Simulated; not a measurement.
# Y2P2O8, revPBE: a self-consistent calculation at fixed positions

Program: an electronic-structure code (development build), plane waves with its own PAW datasets. The cell is a slab in vacuum. It was generated, and needn't be a real material.

## Input

Lengths are in Å, energies in eV and positions fractional. Keys for the starting density, mixing and convergence are left out.

```yaml
crystal:
  lattice:
    - [5.548156, 0.0, 0.0]
    - [-1.570953, 5.397952, 0.0]
    - [0.0, 0.0, 12.197999]
  atoms:
    - { symbol: "Y", position: [0.391256, 0.591626, 0.143165] }
    - { symbol: "Y", position: [0.008095, 0.988101, 0.235411] }
    - { symbol: P, position: [0.790968, 0.198049, 0.04669] }
    - { symbol: P, position: [0.59874, 0.348745, 0.332596] }
    - { symbol: O, position: [0.246551, 0.732412, 0.300746] }
    - { symbol: O, position: [0.718772, 0.610432, 0.275178] }
    - { symbol: O, position: [0.625781, 0.3771, 0.059956] }
    - { symbol: O, position: [0.372479, 0.263066, 0.263692] }
    - { symbol: O, position: [0.160302, 0.840843, 0.083311] }
    - { symbol: O, position: [0.053336, 0.290844, 0.119816] }
    - { symbol: O, position: [0.784092, 0.203719, 0.335928] }
    - { symbol: O, position: [0.690004, 0.95179, 0.108621] }
kpoints:
  mp_grid: { grid: [4, 4, 1], shift: [0.0, 0.0, 0.0] }
magnetization:
  spin_polarized: false
scf:
  occupations: { method: fermi_dirac, width: 0.0288 }
  lower_state_search: "off"
hamiltonian:
  pseudopotentials: { kind: paw }
  xc: revpbe
basis:
  ecutwfc: 420
```

## Result

- Free energy: -13776.8555 eV per cell, -1148.0713 eV per atom (its zero depends on the PAW datasets)
- Energy extrapolated to zero smearing: -13776.8313 eV per cell
- Valence electrons: 80
- k-points at the start of the run: 10
- Spin: not polarised

Electrons near each atom are the smooth valence density's integral over a sphere (radii in Å: Y 1.40, P 1.39, O 0.95). The spheres may overlap, only waves up to 11 Å⁻¹ are summed, and the values aren't ionic charges.

| Atom | Electrons |
|---|---|
| Y 1 | 9.05 |
| Y 2 | 9.06 |
| P 3 | 7.62 |
| P 4 | 8.57 |
| O 5 | 5.45 |
| O 6 | 5.83 |
| O 7 | 5.83 |
| O 8 | 5.99 |
| O 9 | 5.47 |
| O 10 | 5.86 |
| O 11 | 5.89 |
| O 12 | 5.92 |

Long-wave Fourier components of the smooth valence density, as its integral over the cell times exp(-iG·r), in electrons:

| h k l | d, Å | Re | Im |
|---|---|---|---|
| 0 0 1 | 12.198 | 22.7 | -59.1 |
| 0 0 2 | 6.099 | -19.0 | -17.9 |
| 0 1 0 | 5.398 | -0.36 | -5.24 |
| 1 0 0 | 5.327 | -1.28 | 3.29 |
| 0 1 1 | 4.936 | -1.31 | -0.03 |
| 0 1 -1 | 4.936 | 2.56 | -0.29 |
| 1 0 1 | 4.882 | -0.05 | -0.12 |
| 1 0 -1 | 4.882 | 0.15 | -0.77 |
| 1 -1 0 | 4.467 | 3.10 | 1.53 |
| 1 -1 1 | 4.194 | 2.28 | -1.22 |
| 1 -1 -1 | 4.194 | -0.05 | 10.8 |
| 0 0 3 | 4.066 | 5.68 | -4.37 |
| 0 1 2 | 4.042 | 2.78 | -3.84 |
| 0 1 -2 | 4.042 | -3.48 | -1.52 |

This state isn't known to be the ground state.
